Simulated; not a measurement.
# Cr2Te6, r2SCAN: a self-consistent calculation at fixed positions

Program: an electronic-structure code (development build), plane waves with its own PAW datasets. The cell is a known structure type with other elements put in, at an estimated volume. It was generated, and needn't be a real material.

## Input

Lengths are in Å, energies in eV and positions fractional. Keys for the starting density, mixing and convergence are left out.

```yaml
crystal:
  lattice:
    - [6.33973, 0.0, 0.0]
    - [-3.169865, 5.490372, 0.0]
    - [0.0, -3.660243, 6.012459]
  atoms:
    - { symbol: Cr, position: [0.0, 0.0, 0.0] }
    - { symbol: Cr, position: [0.5, 0.0, 0.5] }
    - { symbol: Te, position: [0.909, 0.5, 0.75] }
    - { symbol: Te, position: [0.25, 0.159, 0.75] }
    - { symbol: Te, position: [0.591, 0.841, 0.75] }
    - { symbol: Te, position: [0.091, 0.5, 0.25] }
    - { symbol: Te, position: [0.75, 0.841, 0.25] }
    - { symbol: Te, position: [0.409, 0.159, 0.25] }
kpoints:
  mp_grid: { grid: [4, 4, 3], shift: [0.0, 0.0, 0.0] }
magnetization:
  spin_polarized: false
scf:
  occupations: { method: gaussian, width: 0.0488 }
  lower_state_search: "off"
hamiltonian:
  pseudopotentials: { kind: paw }
  xc: r2scan
basis:
  ecutwfc: 500
```

## Result

- Free energy: -48732.2841 eV per cell, -6091.5355 eV per atom (its zero depends on the PAW datasets)
- Energy extrapolated to zero smearing: -48732.2770 eV per cell
- Valence electrons: 124
- k-points at the start of the run: 17
- Spin: not polarised

Electrons near each atom are the smooth valence density's integral over a sphere (radii in Å: Cr 1.40, Te 1.40). The spheres may overlap, only waves up to 11 Å⁻¹ are summed, and the values aren't ionic charges.

| Atom | Electrons |
|---|---|
| Cr 1 | 13.65 |
| Cr 2 | 13.65 |
| Te 3 | 14.08 |
| Te 4 | 14.08 |
| Te 5 | 14.08 |
| Te 6 | 14.08 |
| Te 7 | 14.08 |
| Te 8 | 14.08 |

Long-wave Fourier components of the smooth valence density, as its integral over the cell times exp(-iG·r), in electrons:

| h k l | d, Å | Re | Im |
|---|---|---|---|
| 1 0 -1 | 4.690 | 25.3 | 0.00 |
| 1 -1 1 | 4.690 | 25.3 | 0.00 |
| 0 1 0 | 4.690 | 25.3 | 0.00 |
| 1 0 1 | 3.485 | 18.8 | 0.00 |
| 1 -1 -1 | 3.485 | 18.8 | 0.00 |
| 0 1 -2 | 3.485 | 18.9 | 0.00 |
| 2 -1 0 | 3.170 | -9.88 | 0.00 |
| 1 1 -1 | 3.170 | -9.88 | 0.00 |
| 1 -2 1 | 3.170 | -9.88 | 0.00 |
| 0 0 2 | 3.006 | -37.4 | 0.00 |
| 1 1 -2 | 2.804 | 45.6 | 0.00 |
| 1 -2 2 | 2.804 | -45.6 | 0.00 |
| 2 -1 1 | 2.804 | 45.6 | 0.00 |
| 2 -1 -1 | 2.804 | -45.6 | 0.00 |

This state isn't known to be the ground state.
